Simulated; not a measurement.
# IrCd2Na3O6, r2SCAN: a self-consistent calculation at fixed positions

Program: an electronic-structure code (development build), plane waves with its own PAW datasets. The cell is strained, with displaced atoms. It was generated, and needn't be a real material.

## Input

Lengths are in Å, energies in eV and positions fractional. Keys for the starting density, mixing and convergence are left out.

```yaml
crystal:
  lattice:
    - [2.871953, 4.974407, 0.044427]
    - [2.89049, -4.985138, -0.074354]
    - [2.003437, -0.068607, -5.429171]
  atoms:
    - { symbol: Ir, position: [0.012793, 0.975545, 0.006845] }
    - { symbol: Cd, position: [0.673637, 0.33617, 0.010025] }
    - { symbol: Cd, position: [0.354113, 0.688194, 0.969314] }
    - { symbol: Na, position: [0.519576, 0.512, 0.472043] }
    - { symbol: Na, position: [0.830407, 0.14793, 0.497015] }
    - { symbol: Na, position: [0.18703, 0.836322, 0.478382] }
    - { symbol: O, position: [0.595496, 0.896259, 0.247559] }
    - { symbol: O, position: [0.068624, 0.366456, 0.793484] }
    - { symbol: O, position: [0.373841, 0.078081, 0.782669] }
    - { symbol: O, position: [0.933589, 0.624258, 0.214424] }
    - { symbol: O, position: [0.767716, 0.769429, 0.787715] }
    - { symbol: O, position: [0.223429, 0.228524, 0.211175] }
kpoints:
  mp_grid: { grid: [4, 4, 4], shift: [0.5, 0.0, 0.5] }
magnetization:
  spin_polarized: false
scf:
  occupations: { method: fermi_dirac, width: 0.0241 }
  lower_state_search: "off"
hamiltonian:
  pseudopotentials: { kind: paw }
  xc: r2scan
basis:
  ecutwfc: 500
```

## Result

- Free energy: -36361.6420 eV per cell, -3030.1368 eV per atom (its zero depends on the PAW datasets)
- Energy extrapolated to zero smearing: -36361.6309 eV per cell
- Valence electrons: 120
- k-points at the start of the run: 32
- Spin: not polarised

Electrons near each atom are the smooth valence density's integral over a sphere (radii in Å: Ir 1.40, Cd 1.40, Na 1.40, O 0.95). The spheres may overlap, only waves up to 11 Å⁻¹ are summed, and the values aren't ionic charges.

| Atom | Electrons |
|---|---|
| Ir 1 | 16.02 |
| Cd 2 | 18.69 |
| Cd 3 | 18.75 |
| Na 4 | 8.49 |
| Na 5 | 8.41 |
| Na 6 | 8.40 |
| O 7 | 5.59 |
| O 8 | 5.58 |
| O 9 | 5.65 |
| O 10 | 5.69 |
| O 11 | 5.62 |
| O 12 | 5.60 |

Long-wave Fourier components of the smooth valence density, as its integral over the cell times exp(-iG·r), in electrons:

| h k l | d, Å | Re | Im |
|---|---|---|---|
| 0 0 1 | 5.418 | 31.2 | -1.19 |
| 1 -1 0 | 4.979 | -0.12 | -2.04 |
| 1 0 0 | 4.754 | -2.51 | 0.24 |
| 0 1 0 | 4.734 | 2.16 | 4.71 |
| 0 1 1 | 4.312 | -3.14 | 1.10 |
| 1 0 1 | 4.257 | 1.57 | -1.40 |
| 1 -1 -1 | 3.710 | 0.81 | -2.29 |
| 1 -1 1 | 3.623 | -6.57 | -5.25 |
| 1 0 -1 | 3.139 | -5.12 | -0.13 |
| 0 1 -1 | 3.107 | -3.79 | 0.71 |
| 1 1 1 | 2.846 | 12.7 | -3.19 |
| 2 -1 0 | 2.833 | 14.0 | -2.53 |
| 1 -2 0 | 2.821 | 14.3 | 0.17 |
| 0 1 2 | 2.762 | -11.1 | -0.43 |

This state isn't known to be the ground state.
